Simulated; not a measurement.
# Na2O4Mn2, r2SCAN: a self-consistent calculation at fixed positions

Program: an electronic-structure code (development build), plane waves with its own PAW datasets. The cell is a known structure type with other elements put in, at an estimated volume. It was generated, and needn't be a real material.

## Input

Lengths are in Å, energies in eV and positions fractional. Keys for the starting density, mixing and convergence are left out.

```yaml
crystal:
  lattice:
    - [6.18245452, 0.0, 0.0]
    - [-1.54561363, 2.67708436, 0.0]
    - [0.0, -1.78471991, 5.16601589]
  atoms:
    - { symbol: Na, position: [0.0, 0.0, 0.0] }
    - { symbol: Na, position: [0.5, 0.0, 0.0] }
    - { symbol: O, position: [0.117, 0.468, 0.702] }
    - { symbol: O, position: [0.617, 0.468, 0.702] }
    - { symbol: O, position: [0.383, 0.532, 0.298] }
    - { symbol: O, position: [0.883, 0.532, 0.298] }
    - { symbol: Mn, position: [0.25, 0.0, 0.5] }
    - { symbol: Mn, position: [0.75, 0.0, 0.5] }
kpoints:
  mp_grid: { grid: [4, 7, 4], shift: [0.0, 0.0, 0.5] }
magnetization:
  spin_polarized: true
scf:
  occupations: { method: fermi_dirac }
hamiltonian:
  pseudopotentials: { kind: paw }
  xc: r2scan
basis:
  ecutwfc: 500
```

## Result

- Free energy: -13064.8747 eV per cell, -1633.1093 eV per atom (its zero depends on the PAW datasets)
- Energy extrapolated to zero smearing: -13064.8063 eV per cell
- Valence electrons: 72
- k-points at the start of the run: 56
- Spin: collinear
- Total spin moment of the cell: about 8.0 μB

Electrons near each atom are the smooth valence density's integral over a sphere (radii in Å: Na 1.40, O 0.95, Mn 1.40). The spheres may overlap, only waves up to 11 Å⁻¹ are summed, and the values aren't ionic charges. The spin moments are the program's own, from other spheres that don't overlap.

| Atom | Electrons | Spin moment, μB |
|---|---|---|
| Na 1 | 8.55 | 0.00 |
| Na 2 | 8.55 | 0.00 |
| O 3 | 5.71 | 0.01 |
| O 4 | 5.71 | 0.01 |
| O 5 | 5.71 | 0.01 |
| O 6 | 5.71 | 0.01 |
| Mn 7 | 14.62 | 3.52 |
| Mn 8 | 14.62 | 3.52 |

Long-wave Fourier components of the smooth valence density, as the integral over the cell of the density times exp(-iG·r), in electrons:

| h k l | d, Å | Re | Im |
|---|---|---|---|
| 0 0 1 | 5.166 | -16.4 | 0.00 |
| 0 1 -1 | 2.638 | -4.60 | 0.00 |
| 2 -1 0 | 2.638 | -4.61 | 0.00 |
| 2 0 0 | 2.638 | -4.60 | 0.00 |
| 0 0 2 | 2.583 | 17.8 | 0.00 |
| 0 1 0 | 2.530 | 15.1 | 0.00 |
| 2 -1 1 | 2.530 | 15.1 | 0.00 |
| 2 0 -1 | 2.530 | 15.1 | 0.00 |
| 0 1 -2 | 2.203 | 40.6 | 0.00 |
| 2 -1 -1 | 2.203 | 40.6 | 0.00 |
| 2 0 1 | 2.203 | 40.6 | 0.00 |
| 0 1 1 | 2.026 | 1.44 | 0.00 |
| 2 -1 2 | 2.026 | 1.44 | 0.00 |
| 2 0 -2 | 2.026 | 1.44 | 0.00 |

This state isn't known to be the ground state.
